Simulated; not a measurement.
# Ti2N2Br2, revPBE0: a self-consistent calculation at fixed positions

Program: an electronic-structure code (development build), plane waves with its own PAW datasets. The cell is strained, with displaced atoms. It was generated, and needn't be a real material.

## Input

Lengths are in Å, energies in eV and positions fractional. Keys for the starting density, mixing and convergence are left out.

```yaml
crystal:
  lattice:
    - [3.960153, 0.003456, 0.055409]
    - [0.002948, 3.386021, -0.011669]
    - [0.117564, -0.02903, 8.056149]
  atoms:
    - { symbol: Ti, position: [0.989697, 0.480027, 0.087114], spin: 1.0 }
    - { symbol: Ti, position: [0.476643, 0.962824, 0.915509], spin: 1.0 }
    - { symbol: "N", position: [0.955214, 0.964956, 0.958944], spin: 0.0 }
    - { symbol: "N", position: [0.499948, 0.542202, 0.047346], spin: 0.0 }
    - { symbol: Br, position: [0.971395, 0.01893, 0.284278], spin: 0.0 }
    - { symbol: Br, position: [0.535718, 0.472582, 0.649164], spin: 0.0 }
kpoints:
  mp_grid: { grid: [3, 3, 1], shift: [0, 0, 0] }
magnetization:
  spin_polarized: true
scf:
  occupations: { method: fermi_dirac }
hamiltonian:
  pseudopotentials: { kind: paw }
  xc: revpbe0
basis:
  ecutwfc: 420
```

## Result

The hybrid ran on the mesh above. Its free energy and density were then corrected to a 5×5×3 mesh, by adding the change that a revPBE run showed between the two meshes.

- Free energy: -11356.2975 eV per cell, -1892.7162 eV per atom (its zero depends on the PAW datasets)
- Valence electrons: 48
- k-points at the start of the run: 5
- Spin: collinear, with every site's spin moment under 0.01 μB

Electrons near each atom are the smooth valence density's integral over a sphere (radii in Å: Ti 1.40, N 1.02, Br 1.40). The spheres may overlap, only waves up to 11 Å⁻¹ are summed, and the values aren't ionic charges.

| Atom | Electrons |
|---|---|
| Ti 1 | 11.91 |
| Ti 2 | 11.65 |
| N 3 | 5.09 |
| N 4 | 5.12 |
| Br 5 | 6.38 |
| Br 6 | 6.10 |

Long-wave Fourier components of the smooth valence density, as the integral over the cell of the density times exp(-iG·r), in electrons:

| h k l | d, Å | Re | Im |
|---|---|---|---|
| 0 0 1 | 8.054 | 22.9 | -1.32 |
| 0 0 2 | 4.027 | 10.0 | -2.88 |
| 1 0 0 | 3.959 | 0.00 | 2.14 |
| 1 0 1 | 3.594 | 1.85 | -12.8 |
| 1 0 -1 | 3.513 | 0.72 | 12.3 |
| 0 1 0 | 3.386 | -0.11 | 1.64 |
| 0 1 -1 | 3.129 | 2.36 | -1.07 |
| 0 1 1 | 3.113 | -0.07 | 6.59 |
| 1 0 2 | 2.864 | -0.56 | -5.33 |
| 1 0 -2 | 2.784 | -2.74 | 5.12 |
| 0 0 3 | 2.684 | 7.23 | 2.30 |
| 0 1 -2 | 2.601 | 1.12 | -14.9 |
| 0 1 2 | 2.583 | -3.04 | 18.8 |
| 1 1 0 | 2.576 | -2.27 | -2.87 |

This state isn't known to be the ground state. A hybrid can settle in a wrong state on a partly filled d or f shell, so these values are doubtful.
